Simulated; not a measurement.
# S2CrCu, HSE06: a self-consistent calculation at fixed positions

Program: an electronic-structure code (development build), plane waves with its own PAW datasets. The cell is strained, with displaced atoms. It was generated, and needn't be a real material.

## Input

Lengths are in Å, energies in eV and positions fractional. Keys for the starting density, mixing and convergence are left out.

```yaml
crystal:
  lattice:
    - [1.596843, 2.961891, -0.150043]
    - [-1.8103, 3.08513, -0.118678]
    - [-1.795645, 0.789995, 6.051844]
  atoms:
    - { symbol: S, position: [0.262487, 0.474551, 0.775889] }
    - { symbol: Cr, position: [0.846753, 0.270647, 0.578485], spin: 3.0 }
    - { symbol: S, position: [0.132059, 0.734638, 0.402035] }
    - { symbol: Cu, position: [0.011404, 0.990536, 0.004226], spin: 1.0 }
kpoints:
  mp_grid: { grid: [6, 6, 3], shift: [0, 0, 0] }
magnetization:
  spin_polarized: true
scf:
  occupations: { method: fermi_dirac }
hamiltonian:
  pseudopotentials: { kind: paw }
  xc: hse06
basis:
  ecutwfc: 420
```

## Result

- Free energy: -11806.1642 eV per cell, -2951.5410 eV per atom (its zero depends on the PAW datasets)
- Energy extrapolated to zero smearing: -11806.1566 eV per cell
- Valence electrons: 45
- k-points at the start of the run: 56
- Spin: collinear
- Total spin moment of the cell: about 3.0 μB

Electrons near each atom are the smooth valence density's integral over a sphere (radii in Å: S 1.32, Cr 1.40, Cu 1.40). The spheres may overlap, only waves up to 11 Å⁻¹ are summed, and the values aren't ionic charges. The spin moments are the program's own, from other spheres that don't overlap.

| Atom | Electrons | Spin moment, μB |
|---|---|---|
| S 1 | 5.80 | -0.05 |
| Cr 2 | 14.10 | 2.55 |
| S 3 | 5.78 | -0.10 |
| Cu 4 | 18.54 | 0.02 |

Long-wave Fourier components of the smooth valence density, as the integral over the cell of the density times exp(-iG·r), in electrons:

| h k l | d, Å | Re | Im |
|---|---|---|---|
| 0 0 1 | 6.061 | 3.47 | 7.39 |
| 0 0 2 | 3.031 | 18.2 | -5.27 |
| 1 1 0 | 3.012 | 23.2 | -1.89 |
| 0 1 1 | 3.002 | 21.8 | 3.48 |
| 0 1 0 | 2.920 | 10.5 | -6.22 |
| 1 0 0 | 2.809 | 20.6 | 2.34 |
| 1 0 -1 | 2.790 | 10.6 | -7.45 |
| 1 1 1 | 2.781 | 8.56 | 5.82 |
| 1 1 -1 | 2.621 | 5.37 | 2.31 |
| 0 1 2 | 2.507 | 5.97 | -3.37 |
| 0 1 -1 | 2.370 | 8.84 | 8.56 |
| 1 0 1 | 2.361 | 5.85 | -4.82 |
| 1 0 -2 | 2.327 | 8.85 | 7.08 |
| 1 1 2 | 2.221 | 10.4 | -8.20 |

This state isn't known to be the ground state. A hybrid can settle in a wrong state on a partly filled d or f shell, so these values are doubtful.
